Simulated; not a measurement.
# Sr4Mo2Fe2O12, PBE: a self-consistent calculation at fixed positions

Program: an electronic-structure code (development build), plane waves with its own PAW datasets. The cell is disordered. It was generated, and needn't be a real material.

## Input

Lengths are in Å, energies in eV and positions fractional. Keys for the starting density, mixing and convergence are left out.

```yaml
crystal:
  lattice:
    - [6.859098, -0.99126, 1.130174]
    - [0.218808, 5.986807, 0.115786]
    - [-0.483977, -0.698459, 5.96464]
  atoms:
    - { symbol: Sr, position: [0.970606, 0.077204, 0.706652], spin: 0.0 }
    - { symbol: Sr, position: [0.565004, 0.34555, 0.003656], spin: 0.0 }
    - { symbol: Sr, position: [0.445339, 0.122553, 0.521948], spin: 0.0 }
    - { symbol: Sr, position: [0.121001, 0.173189, 0.198511], spin: 0.0 }
    - { symbol: Mo, position: [0.851803, 0.724083, 0.142733], spin: 2.0 }
    - { symbol: Mo, position: [0.809172, 0.419399, 0.457231], spin: 2.0 }
    - { symbol: Fe, position: [0.154456, 0.504461, 0.58079], spin: 4.0 }
    - { symbol: Fe, position: [0.196621, 0.789127, 0.898755], spin: 4.0 }
    - { symbol: O, position: [0.790317, 0.098936, 0.107219], spin: 0.0 }
    - { symbol: O, position: [0.366038, 0.506295, 0.32116], spin: 0.0 }
    - { symbol: O, position: [0.646348, 0.811242, 0.427227], spin: 0.0 }
    - { symbol: O, position: [0.64419, 0.893811, 0.696469], spin: 0.0 }
    - { symbol: O, position: [0.119431, 0.567412, 0.138279], spin: 0.0 }
    - { symbol: O, position: [0.66277, 0.898102, 0.965483], spin: 0.0 }
    - { symbol: O, position: [0.255894, 0.303585, 0.839196], spin: 0.0 }
    - { symbol: O, position: [0.803673, 0.032534, 0.364894], spin: 0.0 }
    - { symbol: O, position: [0.263527, 0.741041, 0.291106], spin: 0.0 }
    - { symbol: O, position: [0.873876, 0.618199, 0.772418], spin: 0.0 }
    - { symbol: O, position: [0.404303, 0.9477, 0.094811], spin: 0.0 }
    - { symbol: O, position: [0.042064, 0.764256, 0.415965], spin: 0.0 }
kpoints:
  mp_grid: { grid: [3, 3, 3], shift: [0.5, 0.5, 0.0] }
magnetization:
  spin_polarized: true
scf:
  occupations: { method: fermi_dirac, width: 0.0214 }
hamiltonian:
  pseudopotentials: { kind: paw }
  xc: pbe
basis:
  ecutwfc: 420
```

## Result

- Free energy: -39830.3245 eV per cell, -1991.5162 eV per atom (its zero depends on the PAW datasets)
- Energy extrapolated to zero smearing: -39830.3168 eV per cell
- Valence electrons: 172
- k-points at the start of the run: 14
- Spin: collinear
- Total spin moment of the cell: about 6.4 μB

Electrons near each atom are the smooth valence density's integral over a sphere (radii in Å: Sr 1.40, Mo 1.40, Fe 1.40, O 0.95). The spheres may overlap, only waves up to 11 Å⁻¹ are summed, and the values aren't ionic charges. The spin moments are the program's own, from other spheres that don't overlap.

| Atom | Electrons | Spin moment, μB |
|---|---|---|
| Sr 1 | 8.33 | -0.02 |
| Sr 2 | 8.21 | 0.01 |
| Sr 3 | 8.24 | 0.03 |
| Sr 4 | 8.39 | 0.00 |
| Mo 5 | 12.70 | -0.27 |
| Mo 6 | 12.56 | 0.80 |
| Fe 7 | 15.60 | 2.75 |
| Fe 8 | 15.50 | 2.72 |
| O 9 | 5.64 | -0.17 |
| O 10 | 5.57 | 0.04 |
| O 11 | 5.56 | -0.27 |
| O 12 | 5.57 | -0.04 |
| O 13 | 5.61 | 0.15 |
| O 14 | 5.55 | -0.03 |
| O 15 | 5.61 | 0.09 |
| O 16 | 5.66 | -0.27 |
| O 17 | 5.47 | 0.00 |
| O 18 | 5.54 | 0.04 |
| O 19 | 5.53 | 0.01 |
| O 20 | 5.61 | 0.01 |

Long-wave Fourier components of the smooth valence density, as the integral over the cell of the density times exp(-iG·r), in electrons:

| h k l | d, Å | Re | Im |
|---|---|---|---|
| 1 0 0 | 6.958 | 21.7 | -4.19 |
| 0 0 1 | 5.972 | -1.91 | -9.47 |
| 0 1 0 | 5.936 | -1.75 | 18.9 |
| 1 0 1 | 4.742 | 2.74 | -3.48 |
| 1 -1 0 | 4.740 | -15.8 | 3.92 |
| 0 1 -1 | 4.415 | 12.1 | 9.60 |
| 1 0 -1 | 4.347 | -13.1 | -6.03 |
| 1 1 0 | 4.321 | -10.6 | 24.8 |
| 0 1 1 | 4.031 | 18.2 | 9.85 |
| 1 -1 1 | 3.978 | 5.64 | -14.7 |
| 1 1 -1 | 3.520 | 9.93 | 5.52 |
| 1 -1 -1 | 3.494 | 5.48 | -9.60 |
| 1 1 1 | 3.482 | 8.35 | -6.05 |
| 2 0 0 | 3.479 | -25.5 | -8.70 |

This state isn't known to be the ground state.
